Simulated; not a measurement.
# Bi2O2I2, BLYP: a self-consistent calculation at fixed positions

Program: an electronic-structure code (development build), plane waves with its own PAW datasets. The cell matches entry 1010422 of the Crystallography Open Database, at 0.995 times its volume per atom.

## Input

Lengths are in Å, energies in eV and positions fractional. Keys for the starting density, mixing and convergence are left out.

```yaml
crystal:
  lattice:
    - [4.08358638, 0.0, 0.0]
    - [0.0, 4.08358638, 0.0]
    - [0.0, 0.0, 7.19869384]
  atoms:
    - { symbol: Bi, position: [0.0, 0.5, 0.132] }
    - { symbol: Bi, position: [0.5, 0.0, 0.868] }
    - { symbol: O, position: [0.0, 0.0, 0.0] }
    - { symbol: O, position: [0.5, 0.5, 0.0] }
    - { symbol: I, position: [0.0, 0.5, 0.667] }
    - { symbol: I, position: [0.5, 0.0, 0.333] }
kpoints:
  mp_grid: { grid: [5, 5, 3], shift: [0.0, 0.0, 0.0] }
magnetization:
  spin_polarized: false
scf:
  occupations: { method: fermi_dirac }
  lower_state_search: "off"
hamiltonian:
  pseudopotentials: { kind: paw }
  xc: blyp
basis:
  ecutwfc: 420
```

## Result

- Free energy: -41048.1776 eV per cell, -6841.3629 eV per atom (its zero depends on the PAW datasets)
- Energy extrapolated to zero smearing: -41048.1760 eV per cell
- Valence electrons: 76
- k-points at the start of the run: 12
- Spin: not polarised

Electrons near each atom are the smooth valence density's integral over a sphere (radii in Å: Bi 1.40, O 0.95, I 1.40). The spheres may overlap, only waves up to 11 Å⁻¹ are summed, and the values aren't ionic charges.

| Atom | Electrons |
|---|---|
| Bi 1 | 12.80 |
| Bi 2 | 12.80 |
| O 3 | 5.77 |
| O 4 | 5.77 |
| I 5 | 15.24 |
| I 6 | 15.24 |

Long-wave Fourier components of the smooth valence density, as its integral over the cell times exp(-iG·r), in electrons:

| h k l | d, Å | Re | Im |
|---|---|---|---|
| 0 0 1 | 7.199 | 13.7 | 0.00 |
| 0 0 2 | 3.599 | -3.68 | 0.00 |
| 0 1 1 | 3.552 | 0.00 | -6.57 |
| 0 1 -1 | 3.552 | 0.00 | 6.57 |
| 1 0 1 | 3.552 | 0.00 | 6.57 |
| 1 0 -1 | 3.552 | 0.00 | -6.57 |
| 1 1 0 | 2.888 | -25.8 | 0.00 |
| 1 -1 0 | 2.888 | -25.8 | 0.00 |
| 0 1 2 | 2.700 | 0.00 | 29.8 |
| 0 1 -2 | 2.700 | 0.00 | -29.8 |
| 1 0 2 | 2.700 | 0.00 | -29.8 |
| 1 0 -2 | 2.700 | 0.00 | 29.8 |
| 1 1 1 | 2.680 | 8.15 | 0.00 |
| 1 1 -1 | 2.680 | 8.15 | 0.00 |

This state isn't known to be the ground state.
